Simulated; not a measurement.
# Li2CrO2, PBE with spin-orbit coupling: a self-consistent calculation at fixed positions

Program: an electronic-structure code (development build), plane waves with its own PAW datasets. The cell is a known structure type with other elements put in, at an estimated volume. It was generated, and needn't be a real material.

## Input

Lengths are in Å, energies in eV and positions fractional. Keys for the starting density, mixing and convergence are left out.

```yaml
crystal:
  lattice:
    - [0.0, 2.834694, 0.0]
    - [3.625623, 0.0, 0.0]
    - [1.812812, 1.417347, -4.650249]
  atoms:
    - { symbol: Li, position: [0.2869, 0.7869, 0.4262] }
    - { symbol: Li, position: [0.7131, 0.2131, 0.5738] }
    - { symbol: Cr, position: [0.0, 0.5, 0.0], spin: 3, spin_axis: [0.34939, 0.27317, -0.89627] }
    - { symbol: O, position: [0.3578, 0.3578, 0.2844] }
    - { symbol: O, position: [0.6422, 0.6422, 0.7156] }
kpoints:
  mp_grid: { grid: [7, 5, 4], shift: [0.5, 0.5, 0.0] }
magnetization:
  noncollinear: true
  spin_orbit: true
scf:
  occupations: { method: fermi_dirac, width: 0.0125 }
hamiltonian:
  pseudopotentials: { kind: paw_fr }
  xc: pbe
basis:
  ecutwfc: 420
```

## Result

- Free energy: -4925.6253 eV per cell, -985.1251 eV per atom (its zero depends on the PAW datasets)
- Energy extrapolated to zero smearing: -4925.6244 eV per cell
- Valence electrons: 32
- k-points at the start of the run: 71
- Spin: spinor wavefunctions
- Total spin moment of the cell: about (3.5, 0.1, -0.4) μB

Electrons near each atom are the smooth valence density's integral over a sphere (radii in Å: Li 1.40, Cr 1.40, O 0.95). The spheres may overlap, only waves up to 11 Å⁻¹ are summed, and the values aren't ionic charges. The spin moments are the program's own, under a smooth weight round each atom that overlaps its neighbours', so an atom can show some of a neighbour's spin and they needn't add up to the total.

| Atom | Electrons | Spin moment (x, y, z), μB |
|---|---|---|
| Li 1 | 3.98 | 0.05, 0.00, -0.01 |
| Li 2 | 3.98 | 0.05, 0.00, -0.01 |
| Cr 3 | 14.04 | 2.83, 0.11, -0.35 |
| O 4 | 5.79 | 0.37, 0.01, -0.05 |
| O 5 | 5.79 | 0.37, 0.01, -0.05 |

Long-wave Fourier components of the smooth valence density, as its integral over the cell times exp(-iG·r), in electrons:

| h k l | d, Å | Re | Im |
|---|---|---|---|
| 0 0 1 | 4.650 | 5.03 | 0.00 |
| 0 1 1 | 3.378 | -15.2 | 0.00 |
| 0 1 0 | 3.378 | -15.2 | 0.00 |
| 1 0 0 | 2.712 | 2.63 | 0.00 |
| 1 0 1 | 2.712 | 2.63 | 0.00 |
| 0 1 2 | 2.356 | -3.24 | 0.00 |
| 0 1 -1 | 2.356 | -3.24 | 0.00 |
| 0 0 2 | 2.325 | 3.15 | 0.00 |
| 1 1 1 | 2.233 | -3.69 | 0.00 |
| 1 -1 0 | 2.233 | -3.69 | 0.00 |
| 1 0 2 | 2.092 | 14.9 | 0.00 |
| 1 0 -1 | 2.092 | 14.9 | 0.00 |
| 1 1 2 | 2.013 | -5.36 | 0.00 |
| 1 -1 -1 | 2.013 | -5.36 | 0.00 |

This state isn't known to be the ground state.
